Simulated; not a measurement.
# Ca4Sb2, LDA: a self-consistent calculation at fixed positions

Program: an electronic-structure code (development build), plane waves with its own PAW datasets. The cell is a slab in vacuum. It was generated, and needn't be a real material.

## Input

Lengths are in Å, energies in eV and positions fractional. Keys for the starting density, mixing and convergence are left out.

```yaml
crystal:
  lattice:
    - [4.900349, 0.0, 0.0]
    - [-2.095962, -8.575551, 0.0]
    - [0.0, 0.0, 19.82241438]
  atoms:
    - { symbol: Ca, position: [0.617516, 0.164208, 0.51345732] }
    - { symbol: Ca, position: [0.031112, 0.995849, 0.4288075] }
    - { symbol: Ca, position: [0.715569, 0.543488, 0.5711925] }
    - { symbol: Ca, position: [0.340982, 0.709611, 0.45469074] }
    - { symbol: Sb, position: [0.868662, 0.891267, 0.55371165] }
    - { symbol: Sb, position: [0.188139, 0.329699, 0.47597082] }
kpoints:
  mp_grid: { grid: [4, 2, 1], shift: [0.0, 0.5, 0.0] }
magnetization:
  spin_polarized: false
scf:
  occupations: { method: methfessel_paxton, width: 0.0119 }
  lower_state_search: "off"
hamiltonian:
  pseudopotentials: { kind: paw }
  xc: lda
efield:
  axis: 3
  dipole_correction: true
basis:
  ecutwfc: 420
```

## Result

- Free energy: -19762.2145 eV per cell, -3293.7024 eV per atom (its zero depends on the PAW datasets)
- Energy extrapolated to zero smearing: -19762.2141 eV per cell
- Valence electrons: 70
- k-points at the start of the run: 4
- Spin: not polarised

Electrons near each atom are the smooth valence density's integral over a sphere (radii in Å: Ca 1.40, Sb 1.40). The spheres may overlap, only waves up to 11 Å⁻¹ are summed, and the values aren't ionic charges.

| Atom | Electrons |
|---|---|
| Ca 1 | 8.54 |
| Ca 2 | 8.59 |
| Ca 3 | 8.37 |
| Ca 4 | 8.36 |
| Sb 5 | 13.25 |
| Sb 6 | 13.24 |

Long-wave Fourier components of the smooth valence density, as its integral over the cell times exp(-iG·r), in electrons:

| h k l | d, Å | Re | Im |
|---|---|---|---|
| 0 0 1 | 19.822 | -65.5 | 0.73 |
| 0 0 2 | 9.911 | 53.4 | -1.20 |
| 0 1 0 | 8.576 | 7.09 | 0.21 |
| 0 1 1 | 7.871 | -9.13 | -1.03 |
| 0 1 -1 | 7.871 | -3.73 | 2.52 |
| 0 0 3 | 6.607 | -37.0 | 1.17 |
| 0 1 2 | 6.485 | 9.49 | -0.77 |
| 0 1 -2 | 6.485 | -0.19 | -5.83 |
| 0 1 3 | 5.234 | -8.35 | 4.97 |
| 0 1 -3 | 5.234 | 3.71 | 8.35 |
| 0 0 4 | 4.956 | 20.2 | -0.54 |
| 1 0 0 | 4.760 | 8.82 | 2.25 |
| 1 -1 0 | 4.658 | 17.8 | 6.17 |
| 1 0 1 | 4.629 | -18.1 | -2.56 |

This state isn't known to be the ground state.
